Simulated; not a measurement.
# K2Pd2In2, LDA: a self-consistent calculation at fixed positions

Program: an electronic-structure code (development build), plane waves with its own PAW datasets. The cell is a known structure type with other elements put in, then strained and with its atoms displaced. It was generated, and needn't be a real material.

## Input

Lengths are in Å, energies in eV and positions fractional. Keys for the starting density, mixing and convergence are left out.

```yaml
crystal:
  lattice:
    - [4.602998, -0.023254, -0.021261]
    - [-2.321637, 3.993106, 0.031225]
    - [-0.049172, 0.054999, 10.574507]
  atoms:
    - { symbol: K, position: [0.987448, 0.013573, 0.00011] }
    - { symbol: K, position: [0.99814, 0.975401, 0.512671] }
    - { symbol: Pd, position: [0.351149, 0.676122, 0.748158] }
    - { symbol: Pd, position: [0.67766, 0.3454, 0.249827] }
    - { symbol: In, position: [0.356467, 0.686747, 0.254944] }
    - { symbol: In, position: [0.660335, 0.304219, 0.755088] }
kpoints:
  mp_grid: { grid: [5, 5, 2], shift: [0.0, 0.0, 0.5] }
magnetization:
  spin_polarized: false
scf:
  occupations: { method: fermi_dirac, width: 0.0401 }
  lower_state_search: "off"
hamiltonian:
  pseudopotentials: { kind: paw }
  xc: lda
basis:
  ecutwfc: 420
```

## Result

- Free energy: -27596.2927 eV per cell, -4599.3821 eV per atom (its zero depends on the PAW datasets)
- Energy extrapolated to zero smearing: -27596.2789 eV per cell
- Valence electrons: 80
- k-points at the start of the run: 25
- Spin: not polarised

Electrons near each atom are the smooth valence density's integral over a sphere (radii in Å: K 1.40, Pd 1.40, In 1.40). The spheres may overlap, only waves up to 11 Å⁻¹ are summed, and the values aren't ionic charges.

| Atom | Electrons |
|---|---|
| K 1 | 7.81 |
| K 2 | 7.82 |
| Pd 3 | 17.26 |
| Pd 4 | 17.23 |
| In 5 | 11.50 |
| In 6 | 11.53 |

Long-wave Fourier components of the smooth valence density, as its integral over the cell times exp(-iG·r), in electrons:

| h k l | d, Å | Re | Im |
|---|---|---|---|
| 0 0 1 | 10.574 | -0.15 | 0.67 |
| 0 0 2 | 5.287 | -38.4 | -0.19 |
| 1 -1 0 | 4.002 | -11.2 | 1.25 |
| 0 1 0 | 3.981 | -8.46 | 1.21 |
| 1 0 0 | 3.968 | -12.7 | 2.44 |
| 1 -1 -1 | 3.760 | 9.05 | 1.40 |
| 0 1 1 | 3.739 | -6.69 | 0.43 |
| 1 -1 1 | 3.727 | -8.97 | 1.00 |
| 1 0 -1 | 3.718 | -8.45 | 1.85 |
| 0 1 -1 | 3.713 | 6.95 | -4.60 |
| 1 0 1 | 3.711 | 8.65 | 0.13 |
| 0 0 3 | 3.525 | 0.54 | 1.34 |
| 1 -1 -2 | 3.211 | 30.8 | 0.41 |
| 0 1 2 | 3.196 | 28.9 | -1.39 |

This state isn't known to be the ground state.
